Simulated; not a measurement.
# F6NaTmCs2, r2SCAN: a self-consistent calculation at fixed positions

Program: an electronic-structure code (development build), plane waves with its own PAW datasets. The cell is a known structure type with other elements put in, then strained and with its atoms displaced. It was generated, and needn't be a real material.

## Input

Lengths are in Å, energies in eV and positions fractional. Keys for the starting density, mixing and convergence are left out.

```yaml
crystal:
  lattice:
    - [0.007247, 4.531543, 4.473018]
    - [4.601431, -0.022777, 4.503043]
    - [4.579422, 4.539559, -0.000769]
  atoms:
    - { symbol: F, position: [0.755545, 0.231717, 0.25512] }
    - { symbol: F, position: [0.249587, 0.753799, 0.233379] }
    - { symbol: F, position: [0.22715, 0.762388, 0.760648] }
    - { symbol: F, position: [0.753337, 0.241016, 0.758797] }
    - { symbol: F, position: [0.236991, 0.236514, 0.767569] }
    - { symbol: F, position: [0.7573, 0.75617, 0.252033] }
    - { symbol: Na, position: [0.493668, 0.510351, 0.507195] }
    - { symbol: Tm, position: [0.001591, 0.001715, 0.003526] }
    - { symbol: Cs, position: [0.255473, 0.246366, 0.243837] }
    - { symbol: Cs, position: [0.760161, 0.748269, 0.753066] }
kpoints:
  mp_grid: { grid: [4, 4, 4], shift: [0.5, 0.0, 0.5] }
magnetization:
  spin_polarized: false
scf:
  occupations: { method: gaussian, width: 0.2123 }
  lower_state_search: standard
hamiltonian:
  pseudopotentials: { kind: paw }
  xc: r2scan
basis:
  ecutwfc: 500
```

## Result

- Free energy: -30657.7379 eV per cell, -3065.7738 eV per atom (its zero depends on the PAW datasets)
- Energy extrapolated to zero smearing: -30657.5779 eV per cell
- Valence electrons: 92
- k-points at the start of the run: 32
- Spin: not polarised

Electrons near each atom are the smooth valence density's integral over a sphere (radii in Å: F 0.96, Na 1.40, Tm 1.40, Cs 1.40). The spheres may overlap, only waves up to 11 Å⁻¹ are summed, and the values aren't ionic charges.

| Atom | Electrons |
|---|---|
| F 1 | 6.73 |
| F 2 | 6.73 |
| F 3 | 6.73 |
| F 4 | 6.72 |
| F 5 | 6.74 |
| F 6 | 6.73 |
| Na 7 | 8.32 |
| Tm 8 | 20.89 |
| Cs 9 | 6.69 |
| Cs 10 | 6.69 |

Long-wave Fourier components of the smooth valence density, as its integral over the cell times exp(-iG·r), in electrons:

| h k l | d, Å | Re | Im |
|---|---|---|---|
| 0 1 0 | 5.271 | 14.4 | 0.35 |
| 0 0 1 | 5.238 | 13.9 | -0.11 |
| 1 1 1 | 5.236 | 13.0 | -0.23 |
| 1 0 0 | 5.225 | 14.0 | -0.40 |
| 0 1 1 | 4.587 | 28.5 | -1.31 |
| 1 0 1 | 4.547 | 28.5 | -0.93 |
| 1 1 0 | 4.488 | 28.6 | 0.27 |
| 1 -1 0 | 3.234 | 18.6 | 0.10 |
| 1 1 2 | 3.224 | 18.4 | -3.23 |
| 1 2 1 | 3.218 | 18.5 | -1.79 |
| 0 1 -1 | 3.205 | 18.5 | 0.01 |
| 1 0 -1 | 3.198 | 18.4 | -2.10 |
| 2 1 1 | 3.183 | 18.2 | -0.88 |
| 0 2 1 | 2.767 | 6.93 | 0.48 |

This state isn't known to be the ground state.
